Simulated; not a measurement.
# Fe2O4Ba2, BLYP: a self-consistent calculation at fixed positions

Program: an electronic-structure code (development build), plane waves with its own PAW datasets. The cell is a known structure type with other elements put in, then strained and with its atoms displaced. It was generated, and needn't be a real material.

## Input

Lengths are in Å, energies in eV and positions fractional. Keys for the starting density, mixing and convergence are left out.

```yaml
crystal:
  lattice:
    - [5.791803, -0.006151, 0.013269]
    - [-2.901228, 4.977805, -0.00846]
    - [0.0152, -3.318333, 5.08761]
  atoms:
    - { symbol: Fe, position: [0.340407, 0.714601, 0.090877] }
    - { symbol: Fe, position: [0.673687, 0.278471, 0.874543] }
    - { symbol: O, position: [0.480312, 0.990952, 0.500826] }
    - { symbol: O, position: [0.507415, 0.991544, 0.99668] }
    - { symbol: O, position: [0.987325, 0.491227, 0.014713] }
    - { symbol: O, position: [0.538233, 0.53127, 0.058158] }
    - { symbol: Ba, position: [0.140953, 0.258379, 0.392588] }
    - { symbol: Ba, position: [0.829169, 0.709681, 0.621529] }
kpoints:
  mp_grid: { grid: [4, 4, 4], shift: [0.0, 0.0, 0.0] }
magnetization:
  spin_polarized: false
scf:
  occupations: { method: gaussian, width: 0.1068 }
  lower_state_search: "off"
hamiltonian:
  pseudopotentials: { kind: paw }
  xc: blyp
basis:
  ecutwfc: 420
```

## Result

- Free energy: -23188.9587 eV per cell, -2898.6198 eV per atom (its zero depends on the PAW datasets)
- Energy extrapolated to zero smearing: -23188.9354 eV per cell
- Valence electrons: 76
- k-points at the start of the run: 36
- Spin: not polarised

Electrons near each atom are the smooth valence density's integral over a sphere (radii in Å: Fe 1.40, O 0.95, Ba 1.40). The spheres may overlap, only waves up to 11 Å⁻¹ are summed, and the values aren't ionic charges.

| Atom | Electrons |
|---|---|
| Fe 1 | 17.12 |
| Fe 2 | 17.64 |
| O 3 | 5.56 |
| O 4 | 5.65 |
| O 5 | 6.03 |
| O 6 | 5.63 |
| Ba 7 | 7.36 |
| Ba 8 | 7.38 |

Long-wave Fourier components of the smooth valence density, as its integral over the cell times exp(-iG·r), in electrons:

| h k l | d, Å | Re | Im |
|---|---|---|---|
| 0 0 1 | 5.086 | 22.5 | 0.49 |
| 1 0 0 | 4.757 | -17.9 | 2.57 |
| 1 -1 0 | 4.754 | -22.4 | 1.12 |
| 0 1 -1 | 4.731 | -22.6 | 1.37 |
| 1 -1 1 | 4.196 | -5.90 | -1.16 |
| 1 0 -1 | 4.176 | 5.34 | 0.78 |
| 0 1 0 | 4.166 | -6.77 | 1.05 |
| 1 0 1 | 3.038 | -27.3 | 1.50 |
| 1 -1 -1 | 3.029 | -29.4 | 5.58 |
| 0 1 -2 | 3.028 | -28.2 | 0.19 |
| 2 -1 0 | 2.896 | 27.3 | -0.78 |
| 1 -2 1 | 2.881 | 28.3 | 0.55 |
| 1 1 -1 | 2.875 | 26.5 | -1.72 |
| 1 -1 2 | 2.611 | -2.08 | -0.34 |

This state isn't known to be the ground state.
